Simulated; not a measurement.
# Cr5Sb4, RPBE: a self-consistent calculation at fixed positions

Program: an electronic-structure code (development build), plane waves with its own PAW datasets. The cell is a crystal's, with a point defect. It was generated, and needn't be a real material.

## Input

Lengths are in Å, energies in eV and positions fractional. Keys for the starting density, mixing and convergence are left out.

```yaml
crystal:
  lattice:
    - [6.122819, 0.009004, 0.005522]
    - [0.009004, 6.119424, -0.004358]
    - [0.004121, -0.003253, 4.554708]
  atoms:
    - { symbol: Cr, position: [0.2087, 0.700507, 0.078889], spin: 3.0 }
    - { symbol: Cr, position: [0.707678, 0.796971, 0.942568], spin: 3.0 }
    - { symbol: Cr, position: [0.81402, 0.301671, 0.088478], spin: 3.0 }
    - { symbol: Cr, position: [0.302338, 0.199156, 0.926395], spin: 3.0 }
    - { symbol: Sb, position: [0.000984, 0.49147, 0.531038] }
    - { symbol: Sb, position: [0.496008, 0.019598, 0.422658] }
    - { symbol: Cr, position: [0.006458, 0.997703, 0.488987], spin: 3.0 }
    - { symbol: Sb, position: [0.999742, 0.013364, 0.001206] }
    - { symbol: Sb, position: [0.50186, 0.498897, 0.999392] }
kpoints:
  mp_grid: { grid: [3, 3, 4], shift: [0.5, 0.0, 0.0] }
magnetization:
  spin_polarized: true
scf:
  occupations: { method: fermi_dirac }
hamiltonian:
  pseudopotentials: { kind: paw }
  xc: rpbe
basis:
  ecutwfc: 420
```

## Result

- Free energy: -42870.9025 eV per cell, -4763.4336 eV per atom (its zero depends on the PAW datasets)
- Energy extrapolated to zero smearing: -42870.7860 eV per cell
- Valence electrons: 130
- k-points at the start of the run: 19
- Spin: collinear
- Total spin moment of the cell: about 6.9 μB

Electrons near each atom are the smooth valence density's integral over a sphere (radii in Å: Cr 1.40, Sb 1.40). The spheres may overlap, only waves up to 11 Å⁻¹ are summed, and the values aren't ionic charges. The spin moments are the program's own, from other spheres that don't overlap.

| Atom | Electrons | Spin moment, μB |
|---|---|---|
| Cr 1 | 13.71 | 2.21 |
| Cr 2 | 13.69 | 2.34 |
| Cr 3 | 13.93 | 1.95 |
| Cr 4 | 13.84 | 2.06 |
| Sb 5 | 13.10 | -0.07 |
| Sb 6 | 13.09 | -0.09 |
| Cr 7 | 13.67 | -2.41 |
| Sb 8 | 14.56 | -0.01 |
| Sb 9 | 14.01 | -0.05 |

Long-wave Fourier components of the smooth valence density, as its integral over the cell times exp(-iG·r), in electrons:

| h k l | d, Å | Re | Im |
|---|---|---|---|
| 1 0 0 | 6.123 | 13.3 | -1.09 |
| 0 1 0 | 6.119 | 12.2 | -3.14 |
| 0 0 1 | 4.555 | 31.4 | -6.42 |
| 1 1 0 | 4.335 | 6.87 | -1.72 |
| 1 -1 0 | 4.322 | 7.56 | -0.19 |
| 1 0 1 | 3.658 | -10.2 | 0.61 |
| 0 1 -1 | 3.656 | -9.28 | 3.03 |
| 1 0 -1 | 3.651 | -12.2 | 0.82 |
| 0 1 1 | 3.651 | -9.42 | -0.31 |
| 1 1 1 | 3.140 | 20.9 | -15.1 |
| 1 1 -1 | 3.140 | 22.1 | 12.2 |
| 1 -1 1 | 3.139 | 24.5 | 20.3 |
| 1 -1 -1 | 3.131 | 23.1 | -15.3 |
| 2 0 0 | 3.061 | 14.9 | 2.58 |

This state isn't known to be the ground state.
